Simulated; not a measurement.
# Co2Na2F6, r2SCAN: a self-consistent calculation at fixed positions

Program: an electronic-structure code (development build), plane waves with its own PAW datasets. The cell is a known structure type with other elements put in, at an estimated volume. It was generated, and needn't be a real material.

## Input

Lengths are in Å, energies in eV and positions fractional. Keys for the starting density, mixing and convergence are left out.

```yaml
crystal:
  lattice:
    - [3.073682, 0.0, 0.0]
    - [1.536841, -5.100177, 0.0]
    - [0.0, 0.0, -7.501877]
  atoms:
    - { symbol: Co, position: [0.0, 0.0, 0.0] }
    - { symbol: Co, position: [0.0, 0.0, 0.5] }
    - { symbol: Na, position: [0.254, 0.492, 0.75] }
    - { symbol: Na, position: [0.746, 0.508, 0.25] }
    - { symbol: F, position: [0.9276, 0.1448, 0.75] }
    - { symbol: F, position: [0.0724, 0.8552, 0.25] }
    - { symbol: F, position: [0.6273, 0.7454, 0.9424] }
    - { symbol: F, position: [0.3727, 0.2546, 0.4424] }
    - { symbol: F, position: [0.3727, 0.2546, 0.0576] }
    - { symbol: F, position: [0.6273, 0.7454, 0.5576] }
kpoints:
  mp_grid: { grid: [6, 4, 3], shift: [0.0, 0.5, 0.5] }
magnetization:
  spin_polarized: false
scf:
  occupations: { method: fermi_dirac }
  lower_state_search: "off"
hamiltonian:
  pseudopotentials: { kind: paw }
  xc: r2scan
basis:
  ecutwfc: 500
```

## Result

- Free energy: -18103.2387 eV per cell, -1810.3239 eV per atom (its zero depends on the PAW datasets)
- Energy extrapolated to zero smearing: -18103.0729 eV per cell
- Valence electrons: 94
- k-points at the start of the run: 24
- Spin: not polarised

Electrons near each atom are the smooth valence density's integral over a sphere (radii in Å: Co 1.39, Na 1.40, F 0.96). The spheres may overlap, only waves up to 11 Å⁻¹ are summed, and the values aren't ionic charges.

| Atom | Electrons |
|---|---|
| Co 1 | 16.57 |
| Co 2 | 16.57 |
| Na 3 | 8.28 |
| Na 4 | 8.28 |
| F 5 | 6.75 |
| F 6 | 6.75 |
| F 7 | 6.73 |
| F 8 | 6.73 |
| F 9 | 6.73 |
| F 10 | 6.73 |

Long-wave Fourier components of the smooth valence density, as its integral over the cell times exp(-iG·r), in electrons:

| h k l | d, Å | Re | Im |
|---|---|---|---|
| 0 1 0 | 5.100 | 21.5 | 0.00 |
| 0 1 1 | 4.218 | 1.79 | 0.00 |
| 0 1 -1 | 4.218 | -1.79 | 0.00 |
| 0 0 2 | 3.751 | 18.9 | 0.00 |
| 0 1 2 | 3.022 | 31.0 | 0.00 |
| 0 1 -2 | 3.022 | 31.0 | 0.00 |
| 1 0 0 | 2.943 | 18.9 | 0.00 |
| 1 1 0 | 2.943 | 18.9 | 0.00 |
| 1 0 1 | 2.740 | 2.93 | 0.00 |
| 1 0 -1 | 2.740 | -2.93 | 0.00 |
| 1 1 1 | 2.740 | -2.93 | 0.00 |
| 1 1 -1 | 2.740 | 2.93 | 0.00 |
| 0 2 0 | 2.550 | 12.9 | 0.00 |
| 0 2 1 | 2.414 | 8.39 | 0.00 |

This state isn't known to be the ground state.
